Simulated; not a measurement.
# O2Mo, RPBE: a self-consistent calculation at fixed positions

Program: an electronic-structure code (development build), plane waves with its own PAW datasets. The system is an isolated atom, molecule or cluster in a periodic box.

## Input

Lengths are in Å, energies in eV and positions fractional. Keys for the starting density, mixing and convergence are left out.

```yaml
crystal:
  lattice:
    - [11.72953, 0.0, 0.0]
    - [0.0, 11.520658, 0.0]
    - [0.0, 0.0, 12.903859]
  atoms:
    - { symbol: O, position: [0.450067312, 0.45162518, 0.403214199] }
    - { symbol: Mo, position: [0.443582911, 0.54837482, 0.531196831] }
    - { symbol: O, position: [0.556417089, 0.454940032, 0.596785801] }
kpoints:
  mp_grid: { grid: [1, 1, 1], shift: [0.0, 0.0, 0.0] }
magnetization:
  spin_polarized: false
scf:
  occupations: { method: fermi_dirac }
  lower_state_search: "off"
hamiltonian:
  pseudopotentials: { kind: paw }
  xc: rpbe
basis:
  ecutwfc: 420
```

## Result

- Free energy: -6095.0810 eV per cell, -2031.6937 eV per atom (its zero depends on the PAW datasets)
- Energy extrapolated to zero smearing: -6094.9727 eV per cell
- Valence electrons: 26
- k-points at the start of the run: 1
- Spin: not polarised

Electrons near each atom are the smooth valence density's integral over a sphere (radii in Å: O 0.95, Mo 1.40). The spheres may overlap, only waves up to 11 Å⁻¹ are summed, and the values aren't ionic charges.

| Atom | Electrons |
|---|---|
| O 1 | 5.37 |
| Mo 2 | 12.48 |
| O 3 | 5.42 |

Long-wave Fourier components of the smooth valence density, as its integral over the cell times exp(-iG·r), in electrons:

| h k l | d, Å | Re | Im |
|---|---|---|---|
| 0 0 1 | 12.904 | -22.8 | 2.46 |
| 1 0 0 | 11.729 | -23.6 | -4.13 |
| 0 1 0 | 11.521 | -24.0 | 0.14 |
| 1 0 1 | 8.680 | 19.3 | 1.79 |
| 1 0 -1 | 8.680 | 22.2 | 6.10 |
| 0 1 1 | 8.594 | 20.3 | -2.95 |
| 0 1 -1 | 8.594 | 21.8 | 1.63 |
| 1 1 0 | 8.219 | 23.0 | 3.71 |
| 1 -1 0 | 8.219 | 20.7 | 3.89 |
| 1 1 1 | 6.932 | -18.2 | -0.21 |
| 1 1 -1 | 6.932 | -22.2 | -5.91 |
| 1 -1 1 | 6.932 | -17.3 | -3.04 |
| 1 -1 -1 | 6.932 | -18.7 | -5.38 |
| 0 0 2 | 6.452 | 14.8 | -4.37 |

This state isn't known to be the ground state.
